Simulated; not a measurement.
# Fe2Pr2Al, PBE +U: a self-consistent calculation at fixed positions

Program: an electronic-structure code (development build), plane waves with its own PAW datasets. The cell is a known structure type with other elements put in, then strained and with its atoms displaced. It was generated, and needn't be a real material.

## Input

Lengths are in Å, energies in eV and positions fractional. Keys for the starting density, mixing and convergence are left out.

```yaml
crystal:
  lattice:
    - [0.044666, 5.681401, -0.048792]
    - [4.224316, 0.033335, 0.017579]
    - [2.116021, 2.895627, -4.435218]
  atoms:
    - { symbol: Fe, position: [0.719527, 0.50129, 0.024553], spin: 4.0 }
    - { symbol: Fe, position: [0.284576, 0.578559, 0.004004], spin: 4.0 }
    - { symbol: Pr, position: [0.304909, 0.805858, 0.375803], spin: -2.0 }
    - { symbol: Pr, position: [0.68481, 0.249093, 0.606706], spin: -2.0 }
    - { symbol: Al, position: [0.974465, 0.016849, 0.003361] }
kpoints:
  mp_grid: { grid: [4, 5, 4], shift: [0.5, 0.0, 0.0] }
magnetization:
  spin_polarized: true
scf:
  occupations: { method: fermi_dirac, width: 0.0106 }
hamiltonian:
  pseudopotentials: { kind: paw }
  xc: pbe
  hubbard:
    sites:
      - { species: Fe, l: d, u_eff: 5.23 }
      - { species: Pr, l: f, u_eff: 2.66 }
    projectors: all-electron-ortho-atomic
basis:
  ecutwfc: 420
```

## Result

- Free energy: -23360.7686 eV per cell, -4672.1537 eV per atom (its zero depends on the PAW datasets)
- Energy extrapolated to zero smearing: -23360.7674 eV per cell
- Valence electrons: 61
- k-points at the start of the run: 40
- Spin: collinear
- Total spin moment of the cell: about 0.6 μB

Electrons near each atom are the smooth valence density's integral over a sphere (radii in Å: Fe 1.40, Pr 1.40, Al 1.40). The spheres may overlap, only waves up to 11 Å⁻¹ are summed, and the values aren't ionic charges. The spin moments are the program's own, from other spheres that don't overlap.

| Atom | Electrons | Spin moment, μB |
|---|---|---|
| Fe 1 | 15.59 | 2.75 |
| Fe 2 | 15.57 | 2.71 |
| Pr 3 | 10.55 | -2.11 |
| Pr 4 | 10.50 | -2.17 |
| Al 5 | 2.21 | -0.03 |

Long-wave Fourier components of the smooth valence density, as its integral over the cell times exp(-iG·r), in electrons:

| h k l | d, Å | Re | Im |
|---|---|---|---|
| 1 0 1 | 4.817 | -8.37 | 0.10 |
| 1 0 0 | 4.741 | -10.6 | 0.12 |
| 0 0 1 | 4.419 | 15.7 | -3.19 |
| 0 1 0 | 3.824 | -20.4 | 5.64 |
| 0 1 1 | 3.798 | -15.0 | 7.41 |
| 1 1 1 | 3.416 | -3.43 | -2.03 |
| 1 -1 0 | 3.364 | -12.6 | -2.57 |
| 2 0 1 | 2.840 | -10.1 | 3.78 |
| 1 1 2 | 2.707 | 12.3 | -3.05 |
| 1 -1 1 | 2.699 | 5.97 | 1.85 |
| 1 1 0 | 2.698 | 17.2 | -3.53 |
| 1 -1 -1 | 2.655 | 6.23 | 1.10 |
| 1 0 2 | 2.634 | 6.53 | 1.46 |
| 1 0 -1 | 2.597 | 2.53 | -0.58 |

A later search on this cell and these settings reached a state 1.9 meV per atom lower, so the state above isn't the ground state. An open f shell has many self-consistent states, and a run often ends in a higher one.
